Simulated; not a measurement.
# Se2Br2F2, PBE: a self-consistent calculation at fixed positions

Program: an electronic-structure code (development build), plane waves with its own PAW datasets. The cell is disordered. It was generated, and needn't be a real material.

## Input

Lengths are in Å, energies in eV and positions fractional. Keys for the starting density, mixing and convergence are left out.

```yaml
crystal:
  lattice:
    - [5.629267, -0.084822, 0.09012]
    - [-0.190442, 4.473215, 0.236929]
    - [0.169713, 0.064124, 5.139816]
  atoms:
    - { symbol: Se, position: [0.522017, 0.128833, 0.304707] }
    - { symbol: Se, position: [0.117226, 0.55352, 0.5924] }
    - { symbol: Br, position: [0.701307, 0.914391, 0.784697] }
    - { symbol: Br, position: [0.036576, 0.068559, 0.193727] }
    - { symbol: F, position: [0.379764, 0.607439, 0.081131] }
    - { symbol: F, position: [0.778858, 0.421112, 0.955083] }
kpoints:
  mp_grid: { grid: [3, 4, 4], shift: [0.5, 0.5, 0.5] }
magnetization:
  spin_polarized: false
scf:
  occupations: { method: fermi_dirac }
  lower_state_search: "off"
hamiltonian:
  pseudopotentials: { kind: paw }
  xc: pbe
basis:
  ecutwfc: 420
```

## Result

- Free energy: -18113.9856 eV per cell, -3018.9976 eV per atom (its zero depends on the PAW datasets)
- Energy extrapolated to zero smearing: -18113.8840 eV per cell
- Valence electrons: 60
- k-points at the start of the run: 24
- Spin: not polarised

Electrons near each atom are the smooth valence density's integral over a sphere (radii in Å: Se 1.40, Br 1.40, F 0.96). The spheres may overlap, only waves up to 11 Å⁻¹ are summed, and the values aren't ionic charges.

| Atom | Electrons |
|---|---|
| Se 1 | 14.40 |
| Se 2 | 14.37 |
| Br 3 | 5.79 |
| Br 4 | 5.81 |
| F 5 | 6.54 |
| F 6 | 6.56 |

Long-wave Fourier components of the smooth valence density, as its integral over the cell times exp(-iG·r), in electrons:

| h k l | d, Å | Re | Im |
|---|---|---|---|
| 1 0 0 | 5.614 | -3.48 | -1.69 |
| 0 0 1 | 5.125 | -1.30 | -6.49 |
| 0 1 0 | 4.466 | -5.76 | -3.67 |
| 1 0 1 | 3.888 | -7.41 | 22.9 |
| 1 0 -1 | 3.690 | -3.28 | -5.24 |
| 1 -1 0 | 3.602 | -18.7 | 2.83 |
| 0 1 1 | 3.485 | -11.3 | -12.7 |
| 1 1 0 | 3.397 | -4.44 | 14.6 |
| 0 1 -1 | 3.261 | 9.19 | 12.5 |
| 1 -1 -1 | 2.975 | 16.2 | 0.88 |
| 1 1 1 | 2.946 | 14.3 | -18.3 |
| 1 -1 1 | 2.920 | 2.68 | -0.52 |
| 2 0 0 | 2.807 | 6.54 | -8.31 |
| 1 1 -1 | 2.730 | 10.7 | -12.3 |

This state isn't known to be the ground state.
